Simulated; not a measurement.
# Au2Cl6Cs2, PBE: a self-consistent calculation at fixed positions

Program: an electronic-structure code (development build), plane waves with its own PAW datasets. The cell is strained, with displaced atoms. It was generated, and needn't be a real material.

## Input

Lengths are in Å, energies in eV and positions fractional. Keys for the starting density, mixing and convergence are left out.

```yaml
crystal:
  lattice:
    - [-0.005394, 7.071088, -0.006878]
    - [7.085654, -0.005394, -0.011025]
    - [3.548147, 3.537849, -5.151956]
  atoms:
    - { symbol: Au, position: [0.512375, 0.507529, 0.998772] }
    - { symbol: Cl, position: [0.224335, 0.241823, 0.535487] }
    - { symbol: Cl, position: [0.78391, 0.787379, 0.442206] }
    - { symbol: Cs, position: [0.748203, 0.262572, 0.496093] }
    - { symbol: Cs, position: [0.242763, 0.743861, 0.522052] }
    - { symbol: Cl, position: [0.268005, 0.284206, 0.005493] }
    - { symbol: Cl, position: [0.26028, 0.709287, 0.012804] }
    - { symbol: Cl, position: [0.725456, 0.724454, 0.001415] }
    - { symbol: Cl, position: [0.732664, 0.259604, 0.988334] }
    - { symbol: Au, position: [0.994864, 0.008556, 0.995859] }
kpoints:
  mp_grid: { grid: [3, 3, 4], shift: [0.5, 0.5, 0.5] }
magnetization:
  spin_polarized: false
scf:
  occupations: { method: fermi_dirac }
  lower_state_search: "off"
hamiltonian:
  pseudopotentials: { kind: paw }
  xc: pbe
basis:
  ecutwfc: 420
```

## Result

- Free energy: -44126.5187 eV per cell, -4412.6519 eV per atom (its zero depends on the PAW datasets)
- Energy extrapolated to zero smearing: -44126.5164 eV per cell
- Valence electrons: 98
- k-points at the start of the run: 18
- Spin: not polarised

Electrons near each atom are the smooth valence density's integral over a sphere (radii in Å: Au 1.40, Cl 1.28, Cs 1.40). The spheres may overlap, only waves up to 11 Å⁻¹ are summed, and the values aren't ionic charges.

| Atom | Electrons |
|---|---|
| Au 1 | 18.20 |
| Cl 2 | 6.27 |
| Cl 3 | 6.30 |
| Cs 4 | 6.70 |
| Cs 5 | 6.70 |
| Cl 6 | 6.29 |
| Cl 7 | 6.29 |
| Cl 8 | 6.41 |
| Cl 9 | 6.29 |
| Au 10 | 17.87 |

Long-wave Fourier components of the smooth valence density, as the integral over the cell of the density times exp(-iG·r), in electrons:

| h k l | d, Å | Re | Im |
|---|---|---|---|
| 0 1 1 | 5.844 | -1.74 | 0.19 |
| 1 0 1 | 5.832 | -1.47 | 2.08 |
| 0 1 0 | 5.827 | -3.05 | -0.38 |
| 1 0 0 | 5.822 | -0.05 | 1.66 |
| 0 0 1 | 5.143 | 31.3 | 0.18 |
| 1 -1 0 | 5.009 | 30.9 | 2.35 |
| 1 1 1 | 5.001 | 31.1 | -0.14 |
| 1 1 2 | 3.592 | 26.5 | -0.72 |
| 1 -1 -1 | 3.590 | 26.5 | 2.38 |
| 1 -1 1 | 3.587 | 26.6 | 0.85 |
| 1 1 0 | 3.579 | 26.7 | 0.16 |
| 0 2 1 | 3.543 | 26.6 | -4.94 |
| 2 0 1 | 3.535 | 26.1 | -1.09 |
| 0 1 2 | 3.090 | -3.95 | 0.22 |

This state isn't known to be the ground state.
